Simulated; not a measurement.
# Rb3Au3Sb2, HSE06: a self-consistent calculation at fixed positions

Program: an electronic-structure code (development build), plane waves with its own PAW datasets. The cell is strained, with displaced atoms. It was generated, and needn't be a real material.

## Input

Lengths are in Å, energies in eV and positions fractional. Keys for the starting density, mixing and convergence are left out.

```yaml
crystal:
  lattice:
    - [3.254417, 5.66061, -0.01594]
    - [-3.265583, 5.667057, -0.018579]
    - [-3.258899, 1.868801, 7.29918]
  atoms:
    - { symbol: Rb, position: [0.448051, 0.07771, 0.480705] }
    - { symbol: Rb, position: [0.087324, 0.829862, 0.221279] }
    - { symbol: Rb, position: [0.867183, 0.199146, 0.711476] }
    - { symbol: Au, position: [0.499791, 0.515556, 0.002541] }
    - { symbol: Au, position: [0.012965, 0.479212, 0.003942] }
    - { symbol: Au, position: [0.475502, 0.984788, 0.982367] }
    - { symbol: Sb, position: [0.285913, 0.501738, 0.72051] }
    - { symbol: Sb, position: [0.742432, 0.484774, 0.272876] }
kpoints:
  mp_grid: { grid: [2, 2, 2], shift: [0, 0, 0] }
magnetization:
  spin_polarized: false
scf:
  occupations: { method: gaussian, width: 0.0463 }
hamiltonian:
  pseudopotentials: { kind: paw }
  xc: hse06
basis:
  ecutwfc: 420
```

## Result

The hybrid ran on the mesh above. Its free energy and density were then corrected to a 4×4×3 mesh, by adding the change that a PBE run showed between the two meshes.

- Free energy: -62246.9593 eV per cell, -7780.8699 eV per atom (its zero depends on the PAW datasets)
- Valence electrons: 114
- k-points at the start of the run: 8
- Spin: not polarised

Electrons near each atom are the smooth valence density's integral over a sphere (radii in Å: Rb 1.40, Au 1.40, Sb 1.40). The spheres may overlap, only waves up to 11 Å⁻¹ are summed, and the values aren't ionic charges.

| Atom | Electrons |
|---|---|
| Rb 1 | 7.44 |
| Rb 2 | 7.47 |
| Rb 3 | 7.50 |
| Au 4 | 17.86 |
| Au 5 | 17.73 |
| Au 6 | 17.81 |
| Sb 7 | 13.13 |
| Sb 8 | 13.21 |

Long-wave Fourier components of the smooth valence density, as its integral over the cell times exp(-iG·r), in electrons:

| h k l | d, Å | Re | Im |
|---|---|---|---|
| 0 0 1 | 7.306 | 39.8 | 0.11 |
| 1 1 0 | 5.492 | -5.72 | -4.88 |
| 0 1 1 | 5.471 | -7.81 | 7.53 |
| 1 0 0 | 5.464 | -15.6 | -4.23 |
| 0 1 0 | 5.034 | -29.3 | -3.56 |
| 1 0 -1 | 5.024 | -24.8 | 1.45 |
| 1 1 1 | 5.019 | -27.6 | -5.98 |
| 1 1 -1 | 3.950 | 6.15 | -6.25 |
| 0 1 2 | 3.928 | 6.47 | 3.93 |
| 1 0 1 | 3.928 | 5.81 | -6.69 |
| 0 0 2 | 3.653 | 16.5 | -1.92 |
| 0 1 -1 | 3.471 | -21.2 | 4.43 |
| 1 0 -2 | 3.466 | -16.6 | 0.64 |
| 1 1 2 | 3.456 | -21.7 | -12.1 |

This state isn't known to be the ground state.
